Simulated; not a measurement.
# CaTiO3, a composed functional: a self-consistent calculation at fixed positions

Program: an electronic-structure code (development build), plane waves with its own PAW datasets. The cell is strained, with displaced atoms. It was generated, and needn't be a real material.

## Input

Lengths are in Å, energies in eV and positions fractional. Keys for the starting density, mixing and convergence are left out.

```yaml
crystal:
  lattice:
    - [3.925365, 0.002814, -1.9e-05]
    - [0.002814, 3.917559, -0.033276]
    - [-1.9e-05, -0.033276, 3.916309]
  atoms:
    - { symbol: Ca, position: [0.978324, 0.017984, 0.025959] }
    - { symbol: Ti, position: [0.49513, 0.510269, 0.491094], spin: 1.0 }
    - { symbol: O, position: [0.99954, 0.520096, 0.506569] }
    - { symbol: O, position: [0.480649, 0.012436, 0.512932] }
    - { symbol: O, position: [0.509147, 0.495245, 0.001858] }
kpoints:
  mp_grid: { grid: [3, 3, 3], shift: [0, 0, 0] }
magnetization:
  spin_polarized: true
scf:
  occupations: { method: fermi_dirac }
hamiltonian:
  pseudopotentials: { kind: paw }
  xc:
    exchange: pbe
    correlation: pbe
    exx: [{ coeff: 0.161, omega: 0.862 }, { coeff: 0.126 }]
basis:
  ecutwfc: 420
```

## Result

The hybrid ran on the mesh above. Its free energy and density were then corrected to a 5×5×5 mesh, by adding the change that a PBE run showed between the two meshes.

- Free energy: -6026.9059 eV per cell, -1205.3812 eV per atom (its zero depends on the PAW datasets)
- Valence electrons: 40
- k-points at the start of the run: 14
- Spin: collinear, with every site's spin moment under 0.01 μB

Electrons near each atom are the smooth valence density's integral over a sphere (radii in Å: Ca 1.40, Ti 1.40, O 0.95). The spheres may overlap, only waves up to 11 Å⁻¹ are summed, and the values aren't ionic charges.

| Atom | Electrons |
|---|---|
| Ca 1 | 8.30 |
| Ti 2 | 11.93 |
| O 3 | 5.74 |
| O 4 | 5.74 |
| O 5 | 5.74 |

Long-wave Fourier components of the smooth valence density, as the integral over the cell of the density times exp(-iG·r), in electrons:

| h k l | d, Å | Re | Im |
|---|---|---|---|
| 1 0 0 | 3.925 | -6.94 | 0.35 |
| 0 1 0 | 3.917 | -6.93 | -0.13 |
| 0 0 1 | 3.916 | -6.98 | -1.01 |
| 0 1 -1 | 2.793 | 7.54 | -1.12 |
| 1 1 0 | 2.775 | 7.60 | 0.12 |
| 1 0 1 | 2.772 | 7.55 | 1.09 |
| 1 0 -1 | 2.772 | 7.25 | 2.25 |
| 1 -1 0 | 2.771 | 7.47 | 0.14 |
| 0 1 1 | 2.746 | 7.29 | -1.57 |
| 1 1 -1 | 2.277 | 9.40 | 1.39 |
| 1 -1 1 | 2.275 | 9.46 | -0.09 |
| 1 1 1 | 2.251 | 9.26 | -1.57 |
| 1 -1 -1 | 2.249 | 8.79 | 2.79 |
| 2 0 0 | 1.963 | 16.7 | 1.60 |

This state isn't known to be the ground state. A hybrid can settle in a wrong state on a partly filled d or f shell, so these values are doubtful.
